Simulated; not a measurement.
# O6NdYbBa2, r2SCAN: a self-consistent calculation at fixed positions

Program: an electronic-structure code (development build), plane waves with its own PAW datasets. The cell is a known structure type with other elements put in, at an estimated volume. It was generated, and needn't be a real material.

## Input

Lengths are in Å, energies in eV and positions fractional. Keys for the starting density, mixing and convergence are left out.

```yaml
crystal:
  lattice:
    - [3.051068, 3.044159, 4.299784]
    - [3.051068, -3.044159, 4.299784]
    - [3.071189, 3.044159, -4.299784]
  atoms:
    - { symbol: O, position: [0.292, 0.953, 0.193] }
    - { symbol: O, position: [0.24, 0.515, 0.807] }
    - { symbol: O, position: [0.708, 0.047, 0.807] }
    - { symbol: O, position: [0.76, 0.485, 0.193] }
    - { symbol: Nd, position: [0.0, 0.5, 0.5] }
    - { symbol: O, position: [0.276, 0.547, 0.271] }
    - { symbol: O, position: [0.724, 0.453, 0.729] }
    - { symbol: Yb, position: [0.5, 0.5, 0.0] }
    - { symbol: Ba, position: [0.7509, 0.9981, 0.2472] }
    - { symbol: Ba, position: [0.2491, 0.0019, 0.7528] }
kpoints:
  mp_grid: { grid: [4, 4, 4], shift: [0.5, 0.5, 0.5] }
magnetization:
  spin_polarized: false
scf:
  occupations: { method: fermi_dirac }
  lower_state_search: standard
hamiltonian:
  pseudopotentials: { kind: paw }
  xc: r2scan
basis:
  ecutwfc: 500
```

## Result

- Free energy: -36500.7489 eV per cell, -3650.0749 eV per atom (its zero depends on the PAW datasets)
- Energy extrapolated to zero smearing: -36500.5289 eV per cell
- Valence electrons: 94
- k-points at the start of the run: 22
- Spin: not polarised

Electrons near each atom are the smooth valence density's integral over a sphere (radii in Å: O 0.95, Nd 1.40, Yb 1.40, Ba 1.40). The spheres may overlap, only waves up to 11 Å⁻¹ are summed, and the values aren't ionic charges.

| Atom | Electrons |
|---|---|
| O 1 | 5.70 |
| O 2 | 5.70 |
| O 3 | 5.70 |
| O 4 | 5.70 |
| Nd 5 | 11.51 |
| O 6 | 5.70 |
| O 7 | 5.70 |
| Yb 8 | 23.50 |
| Ba 9 | 7.34 |
| Ba 10 | 7.34 |

Long-wave Fourier components of the smooth valence density, as its integral over the cell times exp(-iG·r), in electrons:

| h k l | d, Å | Re | Im |
|---|---|---|---|
| 0 0 1 | 4.993 | 16.8 | 0.00 |
| 1 1 0 | 4.982 | 15.8 | 0.00 |
| 0 1 -1 | 4.969 | -14.1 | 0.00 |
| 1 0 0 | 4.969 | -14.1 | 0.00 |
| 1 0 1 | 4.317 | -28.0 | 0.00 |
| 0 1 0 | 4.317 | -28.0 | 0.00 |
| 1 1 -1 | 4.300 | 27.4 | 0.00 |
| 1 1 1 | 3.061 | 20.7 | 0.00 |
| 0 1 -2 | 3.049 | -21.8 | 0.00 |
| 1 0 -1 | 3.049 | -21.8 | 0.00 |
| 1 -1 1 | 3.044 | 21.2 | 0.00 |
| 1 2 -1 | 3.044 | -22.3 | 0.00 |
| 2 1 0 | 3.044 | -22.3 | 0.00 |
| 0 1 1 | 2.608 | -4.55 | 0.00 |

This state isn't known to be the ground state.
